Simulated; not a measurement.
# NbN2, PBEsol: a self-consistent calculation at fixed positions

Program: an electronic-structure code (development build), plane waves with its own PAW datasets. The cell is a known structure type with other elements put in, then strained and with its atoms displaced. It was generated, and needn't be a real material.

## Input

Lengths are in Å, energies in eV and positions fractional. Keys for the starting density, mixing and convergence are left out.

```yaml
crystal:
  lattice:
    - [-0.063825, 2.510116, 2.464509]
    - [2.438483, -0.036027, 2.436711]
    - [2.428247, 2.472082, -0.025791]
  atoms:
    - { symbol: Nb, position: [0.025677, 0.01014, 0.986848] }
    - { symbol: "N", position: [0.255497, 0.250049, 0.243044] }
    - { symbol: "N", position: [0.747202, 0.754427, 0.750466] }
kpoints:
  mp_grid: { grid: [6, 6, 6], shift: [0.5, 0.5, 0.0] }
magnetization:
  spin_polarized: false
scf:
  occupations: { method: fermi_dirac }
  lower_state_search: "off"
hamiltonian:
  pseudopotentials: { kind: paw }
  xc: pbesol
basis:
  ecutwfc: 420
```

## Result

- Free energy: -5253.1326 eV per cell, -1751.0442 eV per atom (its zero depends on the PAW datasets)
- Energy extrapolated to zero smearing: -5253.1145 eV per cell
- Valence electrons: 23
- k-points at the start of the run: 108
- Spin: not polarised

Electrons near each atom are the smooth valence density's integral over a sphere (radii in Å: Nb 1.40, N 1.02). The spheres may overlap, only waves up to 11 Å⁻¹ are summed, and the values aren't ionic charges.

| Atom | Electrons |
|---|---|
| Nb 1 | 11.82 |
| N 2 | 4.94 |
| N 3 | 4.93 |

Long-wave Fourier components of the smooth valence density, as its integral over the cell times exp(-iG·r), in electrons:

| h k l | d, Å | Re | Im |
|---|---|---|---|
| 1 0 0 | 2.912 | 6.22 | -1.05 |
| 0 1 0 | 2.869 | 6.45 | -0.41 |
| 0 0 1 | 2.854 | 6.46 | 0.53 |
| 1 1 1 | 2.814 | 6.08 | -0.90 |
| 1 0 1 | 2.508 | -0.42 | -0.51 |
| 0 1 1 | 2.464 | -0.42 | 0.07 |
| 1 1 0 | 2.463 | -0.55 | -1.08 |
| 1 -1 0 | 1.784 | 6.21 | -0.27 |
| 1 0 -1 | 1.761 | 5.97 | -0.77 |
| 2 1 1 | 1.758 | 5.87 | -0.86 |
| 0 1 -1 | 1.757 | 5.96 | -0.52 |
| 1 1 2 | 1.732 | 5.78 | -0.10 |
| 1 2 1 | 1.723 | 5.68 | -0.59 |
| 2 0 1 | 1.523 | 1.85 | -0.41 |

This state isn't known to be the ground state.
